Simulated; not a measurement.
# Sc2Pt4, BLYP: a self-consistent calculation at fixed positions

Program: an electronic-structure code (development build), plane waves with its own PAW datasets. The cell is a known structure type with other elements put in, then strained and with its atoms displaced. It was generated, and needn't be a real material.

## Input

Lengths are in Å, energies in eV and positions fractional. Keys for the starting density, mixing and convergence are left out.

```yaml
crystal:
  lattice:
    - [-0.038128, 3.742577, 3.674085]
    - [3.674373, -0.214825, 3.850782]
    - [3.452251, 3.697152, 0.007297]
  atoms:
    - { symbol: Sc, position: [0.034403, 0.982287, 0.009673] }
    - { symbol: Sc, position: [0.256323, 0.258665, 0.158845] }
    - { symbol: Pt, position: [0.578914, 0.63352, 0.648279] }
    - { symbol: Pt, position: [0.140856, 0.609773, 0.619658] }
    - { symbol: Pt, position: [0.622705, 0.606302, 0.134634] }
    - { symbol: Pt, position: [0.592091, 0.153302, 0.61917] }
kpoints:
  mp_grid: { grid: [4, 4, 4], shift: [0.5, 0.0, 0.5] }
magnetization:
  spin_polarized: false
scf:
  occupations: { method: fermi_dirac }
  lower_state_search: "off"
hamiltonian:
  pseudopotentials: { kind: paw }
  xc: blyp
basis:
  ecutwfc: 420
```

## Result

- Free energy: -54483.4248 eV per cell, -9080.5708 eV per atom (its zero depends on the PAW datasets)
- Energy extrapolated to zero smearing: -54483.3540 eV per cell
- Valence electrons: 94
- k-points at the start of the run: 32
- Spin: not polarised

Electrons near each atom are the smooth valence density's integral over a sphere (radii in Å: Sc 1.40, Pt 1.40). The spheres may overlap, only waves up to 11 Å⁻¹ are summed, and the values aren't ionic charges.

| Atom | Electrons |
|---|---|
| Sc 1 | 9.58 |
| Sc 2 | 9.73 |
| Pt 3 | 17.41 |
| Pt 4 | 17.44 |
| Pt 5 | 17.40 |
| Pt 6 | 17.32 |

Long-wave Fourier components of the smooth valence density, as its integral over the cell times exp(-iG·r), in electrons:

| h k l | d, Å | Re | Im |
|---|---|---|---|
| 0 1 0 | 4.530 | -15.8 | 9.48 |
| 1 0 0 | 4.255 | -17.4 | 3.31 |
| 1 1 1 | 4.200 | -14.6 | -14.5 |
| 0 0 1 | 4.177 | -6.83 | 12.3 |
| 1 0 1 | 3.817 | 7.23 | -5.50 |
| 1 1 0 | 3.753 | 4.36 | 0.37 |
| 0 1 1 | 3.573 | 1.09 | -3.03 |
| 0 1 -1 | 2.734 | 10.7 | -0.59 |
| 1 -1 0 | 2.703 | 11.4 | -1.30 |
| 1 2 1 | 2.652 | 10.4 | 5.74 |
| 2 1 1 | 2.622 | 10.4 | 0.75 |
| 1 0 -1 | 2.528 | 8.68 | 1.93 |
| 1 1 2 | 2.524 | 7.63 | 5.36 |
| 1 -1 1 | 2.370 | 18.1 | -18.0 |

This state isn't known to be the ground state.
